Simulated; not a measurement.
# Al2CdTe4, r2SCANh: a self-consistent calculation at fixed positions

Program: an electronic-structure code (development build), plane waves with its own PAW datasets. The cell is a known structure type with other elements put in, then strained and with its atoms displaced. It was generated, and needn't be a real material.

## Input

Lengths are in Å, energies in eV and positions fractional. Keys for the starting density, mixing and convergence are left out.

```yaml
crystal:
  lattice:
    - [0.002105, 6.20647, -0.009488]
    - [6.19471, 0.002105, 0.022318]
    - [3.076097, 3.113773, -6.199504]
  atoms:
    - { symbol: Al, position: [0.516622, 0.504356, 0.002308] }
    - { symbol: Al, position: [0.787204, 0.286676, 0.49625] }
    - { symbol: Cd, position: [0.028255, 0.010174, 0.997478] }
    - { symbol: Te, position: [0.395509, 0.413398, 0.696013] }
    - { symbol: Te, position: [0.660345, 0.097249, 0.284647] }
    - { symbol: Te, position: [0.869634, 0.929342, 0.712494] }
    - { symbol: Te, position: [0.12571, 0.661653, 0.239406] }
kpoints:
  mp_grid: { grid: [2, 2, 2], shift: [0, 0, 0] }
magnetization:
  spin_polarized: false
scf:
  occupations: { method: fermi_dirac }
hamiltonian:
  pseudopotentials: { kind: paw }
  xc: r2scanh
basis:
  ecutwfc: 500
```

## Result

The hybrid ran on the mesh above. Its free energy and density were then corrected to a 3×3×3 mesh, by adding the change that an r2SCAN run showed between the two meshes.

- Free energy: -37330.2774 eV per cell, -5332.8968 eV per atom (its zero depends on the PAW datasets)
- Valence electrons: 90
- k-points at the start of the run: 8
- Spin: not polarised

Electrons near each atom are the smooth valence density's integral over a sphere (radii in Å: Al 1.40, Cd 1.40, Te 1.40). The spheres may overlap, only waves up to 11 Å⁻¹ are summed, and the values aren't ionic charges.

| Atom | Electrons |
|---|---|
| Al 1 | 1.62 |
| Al 2 | 2.26 |
| Cd 3 | 18.91 |
| Te 4 | 14.15 |
| Te 5 | 14.15 |
| Te 6 | 14.27 |
| Te 7 | 14.28 |

Long-wave Fourier components of the smooth valence density, as the integral over the cell of the density times exp(-iG·r), in electrons:

| h k l | d, Å | Re | Im |
|---|---|---|---|
| 0 0 1 | 6.206 | 7.89 | -0.56 |
| 0 1 0 | 5.559 | 20.0 | -0.22 |
| 1 0 1 | 5.558 | 18.5 | -10.5 |
| 1 0 0 | 5.544 | 16.7 | 2.15 |
| 0 1 1 | 5.527 | 19.0 | 1.57 |
| 1 1 1 | 4.386 | 15.1 | -7.21 |
| 1 -1 0 | 4.383 | 16.2 | 5.86 |
| 1 -1 1 | 3.592 | 8.65 | 36.5 |
| 1 1 0 | 3.587 | 26.3 | 37.8 |
| 1 1 2 | 3.577 | 15.0 | -44.8 |
| 1 -1 -1 | 3.568 | 15.2 | -44.4 |
| 0 1 -1 | 3.452 | 8.85 | 4.16 |
| 1 0 2 | 3.447 | 6.59 | -5.35 |
| 1 0 -1 | 3.438 | 16.5 | -2.60 |

This state isn't known to be the ground state.
